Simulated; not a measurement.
# Mg4Sb4Ba2, PBE: a self-consistent calculation at fixed positions

Program: an electronic-structure code (development build), plane waves with its own PAW datasets. The cell is strained, with displaced atoms. It was generated, and needn't be a real material.

## Input

Lengths are in Å, energies in eV and positions fractional. Keys for the starting density, mixing and convergence are left out.

```yaml
crystal:
  lattice:
    - [7.189307, 4.136332, 0.118472]
    - [-2.389766, 4.12478, 0.032949]
    - [0.072613, 0.106531, 8.074807]
  atoms:
    - { symbol: Mg, position: [0.162325, 0.503641, 0.624301] }
    - { symbol: Mg, position: [0.66297, 0.99846, 0.622043] }
    - { symbol: Mg, position: [0.327258, 0.009349, 0.367563] }
    - { symbol: Mg, position: [0.823927, 0.499921, 0.38132] }
    - { symbol: Sb, position: [0.166506, 0.506072, 0.267507] }
    - { symbol: Sb, position: [0.674084, 0.00883, 0.276478] }
    - { symbol: Sb, position: [0.321862, 0.991941, 0.742446] }
    - { symbol: Sb, position: [0.830206, 0.498171, 0.735321] }
    - { symbol: Ba, position: [0.997357, 0.00434, 0.004767] }
    - { symbol: Ba, position: [0.491154, 0.495374, 0.004708] }
kpoints:
  mp_grid: { grid: [2, 4, 3], shift: [0.5, 0.0, 0.5] }
magnetization:
  spin_polarized: false
scf:
  occupations: { method: cold, width: 0.0285 }
  lower_state_search: "off"
hamiltonian:
  pseudopotentials: { kind: paw }
  xc: pbe
basis:
  ecutwfc: 420
```

## Result

- Free energy: -45539.9582 eV per cell, -4553.9958 eV per atom (its zero depends on the PAW datasets)
- Energy extrapolated to zero smearing: -45539.9582 eV per cell
- Valence electrons: 120
- k-points at the start of the run: 12
- Spin: not polarised

Electrons near each atom are the smooth valence density's integral over a sphere (radii in Å: Mg 1.40, Sb 1.40, Ba 1.40). The spheres may overlap, only waves up to 11 Å⁻¹ are summed, and the values aren't ionic charges.

| Atom | Electrons |
|---|---|
| Mg 1 | 8.88 |
| Mg 2 | 8.88 |
| Mg 3 | 8.85 |
| Mg 4 | 8.90 |
| Sb 5 | 13.27 |
| Sb 6 | 13.28 |
| Sb 7 | 13.24 |
| Sb 8 | 13.25 |
| Ba 9 | 7.36 |
| Ba 10 | 7.36 |

Long-wave Fourier components of the smooth valence density, as its integral over the cell times exp(-iG·r), in electrons:

| h k l | d, Å | Re | Im |
|---|---|---|---|
| 1 0 0 | 8.292 | 1.11 | -0.23 |
| 0 0 1 | 8.072 | -15.5 | -0.45 |
| 1 0 1 | 5.869 | 0.06 | -1.65 |
| 1 0 -1 | 5.703 | -0.32 | -2.49 |
| 0 1 0 | 4.767 | -0.03 | -0.31 |
| 2 0 0 | 4.146 | -30.9 | -1.03 |
| 1 -1 0 | 4.138 | -27.2 | -0.89 |
| 0 1 1 | 4.130 | -0.87 | -0.57 |
| 1 1 0 | 4.127 | -24.7 | 0.06 |
| 0 1 -1 | 4.080 | 1.47 | 0.32 |
| 0 0 2 | 4.036 | -32.4 | 2.26 |
| 2 0 1 | 3.732 | 7.09 | 3.17 |
| 1 1 1 | 3.714 | 41.1 | -1.36 |
| 1 -1 1 | 3.686 | 38.9 | -1.08 |

This state isn't known to be the ground state.
